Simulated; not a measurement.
# In2Br6, a composed functional: a self-consistent calculation at fixed positions

Program: an electronic-structure code (development build), plane waves with its own PAW datasets. The cell is disordered. It was generated, and needn't be a real material.

## Input

Lengths are in Å, energies in eV and positions fractional. Keys for the starting density, mixing and convergence are left out.

```yaml
crystal:
  lattice:
    - [4.806594, -0.637236, 0.51843]
    - [-1.317601, 7.049363, -0.00497]
    - [1.2649, 2.437747, 7.955633]
  atoms:
    - { symbol: In, position: [0.525818, 0.147912, 0.329268] }
    - { symbol: In, position: [0.257499, 0.440172, 0.054419] }
    - { symbol: Br, position: [0.709131, 0.656848, 0.572612] }
    - { symbol: Br, position: [0.903407, 0.094895, 0.609074] }
    - { symbol: Br, position: [0.239812, 0.570946, 0.388063] }
    - { symbol: Br, position: [0.381717, 0.191421, 0.802421] }
    - { symbol: Br, position: [0.200053, 0.77915, 0.738908] }
    - { symbol: Br, position: [0.93821, 0.908859, 0.174901] }
kpoints:
  mp_grid: { grid: [4, 3, 3], shift: [0.0, 0.0, 0.5] }
magnetization:
  spin_polarized: false
scf:
  occupations: { method: cold, width: 0.0106 }
  lower_state_search: "off"
hamiltonian:
  pseudopotentials: { kind: paw }
  xc: { exchange: r2scan, correlation: pbesol }
basis:
  ecutwfc: 500
```

## Result

- Free energy: -28034.7052 eV per cell, -3504.3381 eV per atom (its zero depends on the PAW datasets)
- Energy extrapolated to zero smearing: -28034.7052 eV per cell
- Valence electrons: 68
- k-points at the start of the run: 19
- Spin: not polarised

Electrons near each atom are the smooth valence density's integral over a sphere (radii in Å: In 1.40, Br 1.40). The spheres may overlap, only waves up to 11 Å⁻¹ are summed, and the values aren't ionic charges.

| Atom | Electrons |
|---|---|
| In 1 | 11.14 |
| In 2 | 11.15 |
| Br 3 | 5.86 |
| Br 4 | 5.95 |
| Br 5 | 5.95 |
| Br 6 | 5.91 |
| Br 7 | 5.94 |
| Br 8 | 5.96 |

Long-wave Fourier components of the smooth valence density, as the integral over the cell of the density times exp(-iG·r), in electrons:

| h k l | d, Å | Re | Im |
|---|---|---|---|
| 0 0 1 | 7.719 | -5.15 | -5.06 |
| 0 1 0 | 6.397 | 0.74 | -5.53 |
| 0 1 1 | 6.064 | -12.1 | -2.63 |
| 1 -1 0 | 4.529 | 3.10 | 1.73 |
| 1 0 1 | 4.479 | 3.15 | -7.73 |
| 1 0 0 | 4.399 | -4.61 | -11.4 |
| 0 1 -1 | 4.255 | -1.41 | -3.86 |
| 1 -1 1 | 4.050 | 9.00 | 7.26 |
| 0 1 2 | 3.967 | -7.30 | 3.45 |
| 0 0 2 | 3.859 | -3.78 | -2.67 |
| 1 -1 -1 | 3.777 | 3.47 | 2.16 |
| 1 0 2 | 3.501 | 7.31 | -13.9 |
| 0 2 1 | 3.401 | 5.79 | 9.04 |
| 1 0 -1 | 3.389 | 2.35 | -14.5 |

This state isn't known to be the ground state.
